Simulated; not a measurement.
# BaSm2CoO5, r2SCAN: a self-consistent calculation at fixed positions

Program: an electronic-structure code (development build), plane waves with its own PAW datasets. The cell is strained, with displaced atoms. It was generated, and needn't be a real material.

## Input

Lengths are in Å, energies in eV and positions fractional. Keys for the starting density, mixing and convergence are left out.

```yaml
crystal:
  lattice:
    - [0.035065, 5.874274, -0.05877]
    - [3.746342, 0.022502, -0.07409]
    - [2.005154, 3.006645, -5.807519]
  atoms:
    - { symbol: Ba, position: [0.983655, 0.026201, 0.007333] }
    - { symbol: Sm, position: [0.703409, 0.247657, 0.595514] }
    - { symbol: Sm, position: [0.317967, 0.797652, 0.395846] }
    - { symbol: Co, position: [0.489552, 0.506897, 0.996029] }
    - { symbol: O, position: [0.514401, 0.999867, 0.993776] }
    - { symbol: O, position: [0.081299, 0.344726, 0.304018] }
    - { symbol: O, position: [0.614636, 0.353837, 0.274345] }
    - { symbol: O, position: [0.894151, 0.626379, 0.700832] }
    - { symbol: O, position: [0.412052, 0.679454, 0.687557] }
kpoints:
  mp_grid: { grid: [4, 5, 3], shift: [0.0, 0.0, 0.5] }
magnetization:
  spin_polarized: false
scf:
  occupations: { method: fermi_dirac, width: 0.0297 }
  lower_state_search: standard
hamiltonian:
  pseudopotentials: { kind: paw }
  xc: r2scan
basis:
  ecutwfc: 500
```

## Result

- Free energy: -30456.1754 eV per cell, -3384.0195 eV per atom (its zero depends on the PAW datasets)
- Energy extrapolated to zero smearing: -30456.1428 eV per cell
- Valence electrons: 89
- k-points at the start of the run: 31
- Spin: not polarised

Electrons near each atom are the smooth valence density's integral over a sphere (radii in Å: Ba 1.40, Sm 1.40, Co 1.39, O 0.95). The spheres may overlap, only waves up to 11 Å⁻¹ are summed, and the values aren't ionic charges.

| Atom | Electrons |
|---|---|
| Ba 1 | 7.37 |
| Sm 2 | 13.92 |
| Sm 3 | 13.83 |
| Co 4 | 17.00 |
| O 5 | 5.83 |
| O 6 | 5.68 |
| O 7 | 5.68 |
| O 8 | 5.67 |
| O 9 | 5.69 |

Long-wave Fourier components of the smooth valence density, as its integral over the cell times exp(-iG·r), in electrons:

| h k l | d, Å | Re | Im |
|---|---|---|---|
| 0 0 1 | 5.737 | 0.40 | -0.61 |
| 1 0 1 | 5.271 | -20.6 | -0.67 |
| 1 0 0 | 5.186 | -22.5 | 2.28 |
| 0 1 1 | 3.602 | -7.16 | -2.09 |
| 0 1 0 | 3.518 | -12.5 | -0.62 |
| 1 0 2 | 3.234 | 1.28 | -1.16 |
| 1 0 -1 | 3.176 | 0.66 | 0.09 |
| 1 1 1 | 3.173 | -4.76 | 3.69 |
| 1 -1 0 | 3.141 | -7.92 | 1.45 |
| 2 0 1 | 2.937 | 18.8 | -0.81 |
| 0 0 2 | 2.868 | 10.5 | -0.64 |
| 1 1 2 | 2.830 | 22.3 | -0.71 |
| 1 -1 -1 | 2.782 | 22.0 | 2.16 |
| 0 1 2 | 2.730 | -3.02 | 2.31 |

This state isn't known to be the ground state.
